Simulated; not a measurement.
# Na4HgP2, a composed functional: a self-consistent calculation at fixed positions

Program: an electronic-structure code (development build), plane waves with its own PAW datasets. The cell is a known structure type with other elements put in, at an estimated volume, with no exact symmetry. It was generated, and needn't be a real material.

## Input

Lengths are in Å, energies in eV and positions fractional. Keys for the starting density, mixing and convergence are left out.

```yaml
crystal:
  lattice:
    - [4.98081197, 0.02775552, -0.0580249]
    - [-2.46636874, 4.35242549, -0.014584]
    - [-0.1143042, -2.9961304, 8.56883434]
  atoms:
    - { symbol: Na, position: [0.219309, 0.420838, 0.595704] }
    - { symbol: Na, position: [0.717825, 0.52286, 0.384739] }
    - { symbol: Hg, position: [0.962094, 0.024832, 0.028604] }
    - { symbol: P, position: [0.076659, 0.190783, 0.301497] }
    - { symbol: P, position: [0.952492, 0.802176, 0.710202] }
    - { symbol: Na, position: [0.430182, 0.761555, 0.239612] }
    - { symbol: Na, position: [0.612308, 0.178157, 0.789553] }
kpoints:
  mp_grid: { grid: [4, 5, 2], shift: [0.0, 0.0, 0.0] }
magnetization:
  spin_polarized: false
scf:
  occupations: { method: gaussian, width: 0.0107 }
  lower_state_search: "off"
hamiltonian:
  pseudopotentials: { kind: paw }
  xc:
    exchange: { pbe: { weight: 1.0, kappa: 0.689, mu: 0.1093 } }
    correlation: pbesol
basis:
  ecutwfc: 420
```

## Result

- Free energy: -21011.6121 eV per cell, -3001.6589 eV per atom (its zero depends on the PAW datasets)
- Energy extrapolated to zero smearing: -21011.6121 eV per cell
- Valence electrons: 66
- k-points at the start of the run: 22
- Spin: not polarised

Electrons near each atom are the smooth valence density's integral over a sphere (radii in Å: Na 1.40, Hg 1.40, P 1.39). The spheres may overlap, only waves up to 11 Å⁻¹ are summed, and the values aren't ionic charges.

| Atom | Electrons |
|---|---|
| Na 1 | 8.37 |
| Na 2 | 8.34 |
| Hg 3 | 18.63 |
| P 4 | 4.55 |
| P 5 | 4.23 |
| Na 6 | 8.32 |
| Na 7 | 8.27 |

Long-wave Fourier components of the smooth valence density, as its integral over the cell times exp(-iG·r), in electrons:

| h k l | d, Å | Re | Im |
|---|---|---|---|
| 0 0 1 | 8.537 | 5.07 | -4.22 |
| 0 1 -1 | 4.318 | 16.0 | -2.15 |
| 0 0 2 | 4.268 | -1.35 | -2.00 |
| 1 0 0 | 4.263 | 8.51 | 4.78 |
| 1 -1 0 | 4.253 | 12.9 | 9.13 |
| 1 0 -1 | 4.153 | 11.7 | 4.74 |
| 0 1 0 | 4.107 | 7.13 | -4.12 |
| 1 -1 1 | 4.069 | 13.0 | -1.50 |
| 0 1 -2 | 3.640 | 3.79 | -0.21 |
| 1 -1 -1 | 3.590 | 1.29 | 10.4 |
| 1 0 1 | 3.547 | 10.3 | 5.48 |
| 1 0 -2 | 3.364 | 33.5 | 9.43 |
| 0 1 1 | 3.291 | 34.6 | 0.05 |
| 1 -1 2 | 3.280 | 33.8 | -2.89 |

This state isn't known to be the ground state.
